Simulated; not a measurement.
# Si4O8, r2SCAN: a self-consistent calculation at fixed positions

Program: an electronic-structure code (development build), plane waves with its own PAW datasets. The cell is strained, with displaced atoms. It was generated, and needn't be a real material.

## Input

Lengths are in Å, energies in eV and positions fractional. Keys for the starting density, mixing and convergence are left out.

```yaml
crystal:
  lattice:
    - [4.850763, -0.18017, 0.102672]
    - [-0.18017, 4.772373, -0.064569]
    - [0.138394, -0.087034, 6.286041]
  atoms:
    - { symbol: Si, position: [0.331689, 0.312334, 0.010826] }
    - { symbol: Si, position: [0.149574, 0.857794, 0.230431] }
    - { symbol: Si, position: [0.675314, 0.67401, 0.484704] }
    - { symbol: Si, position: [0.850435, 0.207244, 0.736087] }
    - { symbol: O, position: [0.214724, 0.147309, 0.231089] }
    - { symbol: O, position: [0.313586, 0.719802, 0.450991] }
    - { symbol: O, position: [0.777832, 0.839132, 0.716687] }
    - { symbol: O, position: [0.66303, 0.26235, 0.962305] }
    - { symbol: O, position: [0.742317, 0.318332, 0.533718] }
    - { symbol: O, position: [0.832532, 0.783531, 0.29329] }
    - { symbol: O, position: [0.253516, 0.653215, 0.03829] }
    - { symbol: O, position: [0.157036, 0.221801, 0.776057] }
kpoints:
  mp_grid: { grid: [4, 4, 3], shift: [0.0, 0.5, 0.5] }
magnetization:
  spin_polarized: false
scf:
  occupations: { method: fermi_dirac, width: 0.0645 }
  lower_state_search: "off"
hamiltonian:
  pseudopotentials: { kind: paw }
  xc: r2scan
basis:
  ecutwfc: 500
```

## Result

- Free energy: -7115.1815 eV per cell, -592.9318 eV per atom (its zero depends on the PAW datasets)
- Energy extrapolated to zero smearing: -7115.1815 eV per cell
- Valence electrons: 64
- k-points at the start of the run: 24
- Spin: not polarised

Electrons near each atom are the smooth valence density's integral over a sphere (radii in Å: Si 1.40, O 0.95). The spheres may overlap, only waves up to 11 Å⁻¹ are summed, and the values aren't ionic charges.

| Atom | Electrons |
|---|---|
| Si 1 | 6.01 |
| Si 2 | 8.12 |
| Si 3 | 6.36 |
| Si 4 | 7.53 |
| O 5 | 6.15 |
| O 6 | 5.79 |
| O 7 | 5.86 |
| O 8 | 5.93 |
| O 9 | 5.98 |
| O 10 | 6.14 |
| O 11 | 5.95 |
| O 12 | 5.99 |

Long-wave Fourier components of the smooth valence density, as its integral over the cell times exp(-iG·r), in electrons:

| h k l | d, Å | Re | Im |
|---|---|---|---|
| 0 0 1 | 6.280 | -1.06 | -0.81 |
| 1 0 0 | 4.837 | 3.03 | -0.08 |
| 0 1 0 | 4.761 | 1.60 | -0.57 |
| 1 0 1 | 3.912 | -9.51 | -7.48 |
| 0 1 -1 | 3.841 | -9.24 | -6.59 |
| 1 0 -1 | 3.757 | 7.51 | -7.55 |
| 0 1 1 | 3.749 | 8.23 | -7.39 |
| 1 -1 0 | 3.526 | 3.03 | 0.47 |
| 1 1 0 | 3.274 | 4.38 | 1.05 |
| 1 -1 1 | 3.141 | -6.40 | -0.78 |
| 0 0 2 | 3.140 | -0.99 | 1.30 |
| 1 -1 -1 | 3.012 | 5.22 | -0.31 |
| 1 1 1 | 2.917 | -0.01 | 5.00 |
| 1 1 -1 | 2.890 | 0.07 | 6.31 |

This state isn't known to be the ground state.
